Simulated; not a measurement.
# AsO6MoBa2, a composed functional: a self-consistent calculation at fixed positions

Program: an electronic-structure code (development build), plane waves with its own PAW datasets. The cell is a known structure type with other elements put in, at an estimated volume. It was generated, and needn't be a real material.

## Input

Lengths are in Å, energies in eV and positions fractional. Keys for the starting density, mixing and convergence are left out.

```yaml
crystal:
  lattice:
    - [0.0, 4.172016, 4.172016]
    - [4.172016, 0.0, 4.172016]
    - [4.172016, 4.172016, 0.0]
  atoms:
    - { symbol: As, position: [0.0, 0.0, 0.0] }
    - { symbol: O, position: [0.7357, 0.2643, 0.2643] }
    - { symbol: O, position: [0.2643, 0.7357, 0.2643] }
    - { symbol: O, position: [0.2643, 0.7357, 0.7357] }
    - { symbol: O, position: [0.7357, 0.2643, 0.7357] }
    - { symbol: O, position: [0.2643, 0.2643, 0.7357] }
    - { symbol: O, position: [0.7357, 0.7357, 0.2643] }
    - { symbol: Mo, position: [0.5, 0.5, 0.5] }
    - { symbol: Ba, position: [0.25, 0.25, 0.25] }
    - { symbol: Ba, position: [0.75, 0.75, 0.75] }
kpoints:
  mp_grid: { grid: [2, 2, 2], shift: [0, 0, 0] }
magnetization:
  spin_polarized: false
scf:
  occupations: { method: fermi_dirac, width: 0.0101 }
hamiltonian:
  pseudopotentials: { kind: paw }
  xc:
    exchange: pbe
    correlation: pbe
    exx: { coeff: 0.194, omega: 0.257 }
basis:
  ecutwfc: 420
```

## Result

The hybrid ran on the mesh above. Its free energy and density were then corrected to a 4×4×4 mesh, by adding the change that a PBE run showed between the two meshes.

- Free energy: -25129.5749 eV per cell, -2512.9575 eV per atom (its zero depends on the PAW datasets)
- Valence electrons: 85
- k-points at the start of the run: 3
- Spin: not polarised

Electrons near each atom are the smooth valence density's integral over a sphere (radii in Å: As 1.40, O 0.95, Mo 1.40, Ba 1.40). The spheres may overlap, only waves up to 11 Å⁻¹ are summed, and the values aren't ionic charges.

| Atom | Electrons |
|---|---|
| As 1 | 13.68 |
| O 2 | 5.69 |
| O 3 | 5.69 |
| O 4 | 5.69 |
| O 5 | 5.69 |
| O 6 | 5.69 |
| O 7 | 5.69 |
| Mo 8 | 13.37 |
| Ba 9 | 7.34 |
| Ba 10 | 7.34 |

Long-wave Fourier components of the smooth valence density, as its integral over the cell times exp(-iG·r), in electrons:

| h k l | d, Å | Re | Im |
|---|---|---|---|
| 0 0 1 | 4.817 | -1.22 | 0.00 |
| 0 1 0 | 4.817 | -1.22 | 0.00 |
| 1 0 0 | 4.817 | -1.22 | 0.00 |
| 1 1 1 | 4.817 | -1.22 | 0.00 |
| 0 1 1 | 4.172 | 21.1 | 0.00 |
| 1 0 1 | 4.172 | 21.1 | 0.00 |
| 1 1 0 | 4.172 | 21.1 | 0.00 |
| 1 2 1 | 2.950 | 15.0 | 0.00 |
| 2 1 1 | 2.950 | 15.0 | 0.00 |
| 0 1 -1 | 2.950 | 15.0 | 0.00 |
| 1 0 -1 | 2.950 | 15.0 | 0.00 |
| 1 1 2 | 2.950 | 15.0 | 0.00 |
| 1 -1 0 | 2.950 | 15.0 | 0.00 |
| 0 1 2 | 2.516 | 3.31 | 0.00 |

This state isn't known to be the ground state.
